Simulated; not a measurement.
# F6KAgS2, a composed functional: a self-consistent calculation at fixed positions

Program: an electronic-structure code (development build), plane waves with its own PAW datasets. The cell is a known structure type with other elements put in, then strained and with its atoms displaced. It was generated, and needn't be a real material.

## Input

Lengths are in Å, energies in eV and positions fractional. Keys for the starting density, mixing and convergence are left out.

```yaml
crystal:
  lattice:
    - [0.030269, 4.143071, 4.176188]
    - [4.179266, 0.008265, 4.198192]
    - [4.165168, 4.150978, 0.022363]
  atoms:
    - { symbol: F, position: [0.756514, 0.237699, 0.227161] }
    - { symbol: F, position: [0.222182, 0.754567, 0.236539] }
    - { symbol: F, position: [0.224278, 0.775513, 0.790704] }
    - { symbol: F, position: [0.771174, 0.235181, 0.76505] }
    - { symbol: F, position: [0.241408, 0.199933, 0.790366] }
    - { symbol: F, position: [0.778577, 0.759651, 0.228879] }
    - { symbol: K, position: [0.496311, 0.478239, 0.514001] }
    - { symbol: Ag, position: [0.955956, 0.052122, 0.013516] }
    - { symbol: S, position: [0.249498, 0.244797, 0.266884] }
    - { symbol: S, position: [0.77654, 0.739279, 0.734905] }
kpoints:
  mp_grid: { grid: [4, 4, 4], shift: [0.0, 0.0, 0.5] }
magnetization:
  spin_polarized: false
scf:
  occupations: { method: gaussian, width: 0.2313 }
  lower_state_search: "off"
hamiltonian:
  pseudopotentials: { kind: paw }
  xc: { exchange: { rpw86: 0.9, pbe: 0.1 }, correlation: pbe }
basis:
  ecutwfc: 420
```

## Result

- Free energy: -15887.4098 eV per cell, -1588.7410 eV per atom (its zero depends on the PAW datasets)
- Energy extrapolated to zero smearing: -15887.1489 eV per cell
- Valence electrons: 82
- k-points at the start of the run: 32
- Spin: not polarised

Electrons near each atom are the smooth valence density's integral over a sphere (radii in Å: F 0.96, K 1.40, Ag 1.40, S 1.32). The spheres may overlap, only waves up to 11 Å⁻¹ are summed, and the values aren't ionic charges.

| Atom | Electrons |
|---|---|
| F 1 | 6.88 |
| F 2 | 6.61 |
| F 3 | 6.59 |
| F 4 | 6.74 |
| F 5 | 6.71 |
| F 6 | 6.62 |
| K 7 | 8.17 |
| Ag 8 | 19.67 |
| S 9 | 4.65 |
| S 10 | 4.65 |

Long-wave Fourier components of the smooth valence density, as its integral over the cell times exp(-iG·r), in electrons:

| h k l | d, Å | Re | Im |
|---|---|---|---|
| 1 1 1 | 4.825 | 15.3 | -2.56 |
| 0 1 0 | 4.812 | 12.4 | -5.62 |
| 0 0 1 | 4.791 | 13.9 | -0.98 |
| 1 0 0 | 4.779 | 13.5 | 3.99 |
| 1 1 0 | 4.176 | 26.5 | 0.64 |
| 0 1 1 | 4.157 | 25.6 | -3.60 |
| 1 0 1 | 4.143 | 25.9 | 1.37 |
| 1 2 1 | 2.962 | 10.9 | -4.04 |
| 2 1 1 | 2.941 | 11.7 | 1.78 |
| 0 1 -1 | 2.941 | 11.5 | -3.64 |
| 1 1 2 | 2.940 | 12.1 | -3.07 |
| 1 0 -1 | 2.930 | 11.2 | 3.59 |
| 1 -1 0 | 2.929 | 9.12 | 2.75 |
| 2 2 1 | 2.524 | 7.50 | -2.97 |

This state isn't known to be the ground state.
